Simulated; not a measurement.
# Rh2Gd2, PBE0: a self-consistent calculation at fixed positions

Program: an electronic-structure code (development build), plane waves with its own PAW datasets. The cell is a known structure type with other elements put in, at an estimated volume. It was generated, and needn't be a real material.

## Input

Lengths are in Å, energies in eV and positions fractional. Keys for the starting density, mixing and convergence are left out.

```yaml
crystal:
  lattice:
    - [4.49303616, 0.0, 0.0]
    - [0.0, 4.49303616, 0.0]
    - [0.0, 0.0, 4.30355081]
  atoms:
    - { symbol: Rh, position: [0.5, 0.5, 0.0], spin: 1.0 }
    - { symbol: Rh, position: [0.0, 0.0, 0.0], spin: 1.0 }
    - { symbol: Gd, position: [0.0, 0.5, 0.5], spin: 7.0 }
    - { symbol: Gd, position: [0.5, 0.0, 0.5], spin: 7.0 }
kpoints:
  mp_grid: { grid: [4, 4, 4], shift: [0, 0, 0] }
magnetization:
  spin_polarized: true
scf:
  occupations: { method: fermi_dirac, width: 0.0138 }
hamiltonian:
  pseudopotentials: { kind: paw }
  xc: pbe0
basis:
  ecutwfc: 420
```

## Result

- Free energy: -31476.9350 eV per cell, -7869.2338 eV per atom (its zero depends on the PAW datasets)
- Energy extrapolated to zero smearing: -31476.9347 eV per cell
- Valence electrons: 70
- k-points at the start of the run: 18
- Spin: collinear
- Total spin moment of the cell: about 14.2 μB

Electrons near each atom are the smooth valence density's integral over a sphere (radii in Å: Rh 1.40, Gd 1.40). The spheres may overlap, only waves up to 11 Å⁻¹ are summed, and the values aren't ionic charges. The spin moments are the program's own, from other spheres that don't overlap.

| Atom | Electrons | Spin moment, μB |
|---|---|---|
| Rh 1 | 16.14 | -0.20 |
| Rh 2 | 16.14 | -0.20 |
| Gd 3 | 15.72 | 7.14 |
| Gd 4 | 15.72 | 7.14 |

Long-wave Fourier components of the smooth valence density, as the integral over the cell of the density times exp(-iG·r), in electrons:

| h k l | d, Å | Re | Im |
|---|---|---|---|
| 0 0 1 | 4.304 | 0.64 | 0.00 |
| 1 1 0 | 3.177 | 0.80 | 0.00 |
| 1 -1 0 | 3.177 | 0.80 | 0.00 |
| 1 1 1 | 2.556 | 36.0 | 0.00 |
| 1 1 -1 | 2.556 | 36.0 | 0.00 |
| 1 -1 1 | 2.556 | 36.0 | 0.00 |
| 1 -1 -1 | 2.556 | 36.0 | 0.00 |
| 0 2 0 | 2.247 | 31.1 | 0.00 |
| 2 0 0 | 2.247 | 31.1 | 0.00 |
| 0 0 2 | 2.152 | 29.2 | 0.00 |
| 0 2 1 | 1.992 | 0.18 | 0.00 |
| 0 2 -1 | 1.992 | 0.18 | 0.00 |
| 2 0 1 | 1.992 | 0.18 | 0.00 |
| 2 0 -1 | 1.992 | 0.18 | 0.00 |

This state isn't known to be the ground state.
